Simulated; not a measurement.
# SiPb, a composed functional: a self-consistent calculation at fixed positions

Program: an electronic-structure code (development build), plane waves with its own PAW datasets. The cell is a known structure type with other elements put in, at an estimated volume. It was generated, and needn't be a real material.

## Input

Lengths are in Å, energies in eV and positions fractional. Keys for the starting density, mixing and convergence are left out.

```yaml
crystal:
  lattice:
    - [4.204603, 0.0, 0.0]
    - [0.0, 4.204603, 0.0]
    - [0.0, 0.0, 5.221294]
  atoms:
    - { symbol: Si, position: [0.5, 0.5, 0.5] }
    - { symbol: Pb, position: [0.0, 0.0, 0.0] }
kpoints:
  mp_grid: { grid: [4, 4, 4], shift: [0.0, 0.0, 0.0] }
magnetization:
  spin_polarized: false
scf:
  occupations: { method: tetrahedron }
  lower_state_search: "off"
hamiltonian:
  pseudopotentials: { kind: paw }
  xc: { exchange: slater, correlation: lda }
basis:
  ecutwfc: 420
```

## Result

- Free energy: -12207.3151 eV per cell, -6103.6575 eV per atom (its zero depends on the PAW datasets)
- Valence electrons: 18
- k-points at the start of the run: 18
- Spin: not polarised

Electrons near each atom are the smooth valence density's integral over a sphere (radii in Å: Si 1.40, Pb 1.40). The spheres may overlap, only waves up to 11 Å⁻¹ are summed, and the values aren't ionic charges.

| Atom | Electrons |
|---|---|
| Si 1 | 2.51 |
| Pb 2 | 11.77 |

Long-wave Fourier components of the smooth valence density, as its integral over the cell times exp(-iG·r), in electrons:

| h k l | d, Å | Re | Im |
|---|---|---|---|
| 0 0 1 | 5.221 | 8.42 | 0.00 |
| 0 1 0 | 4.205 | 7.80 | 0.00 |
| 1 0 0 | 4.205 | 7.80 | 0.00 |
| 0 1 1 | 3.275 | 9.21 | 0.00 |
| 0 1 -1 | 3.275 | 9.21 | 0.00 |
| 1 0 1 | 3.275 | 9.21 | 0.00 |
| 1 0 -1 | 3.275 | 9.21 | 0.00 |
| 1 1 0 | 2.973 | 8.24 | 0.00 |
| 1 -1 0 | 2.973 | 8.24 | 0.00 |
| 0 0 2 | 2.611 | 6.87 | 0.00 |
| 1 1 1 | 2.584 | 5.77 | 0.00 |
| 1 1 -1 | 2.584 | 5.77 | 0.00 |
| 1 -1 1 | 2.584 | 5.77 | 0.00 |
| 1 -1 -1 | 2.584 | 5.77 | 0.00 |

This state isn't known to be the ground state.
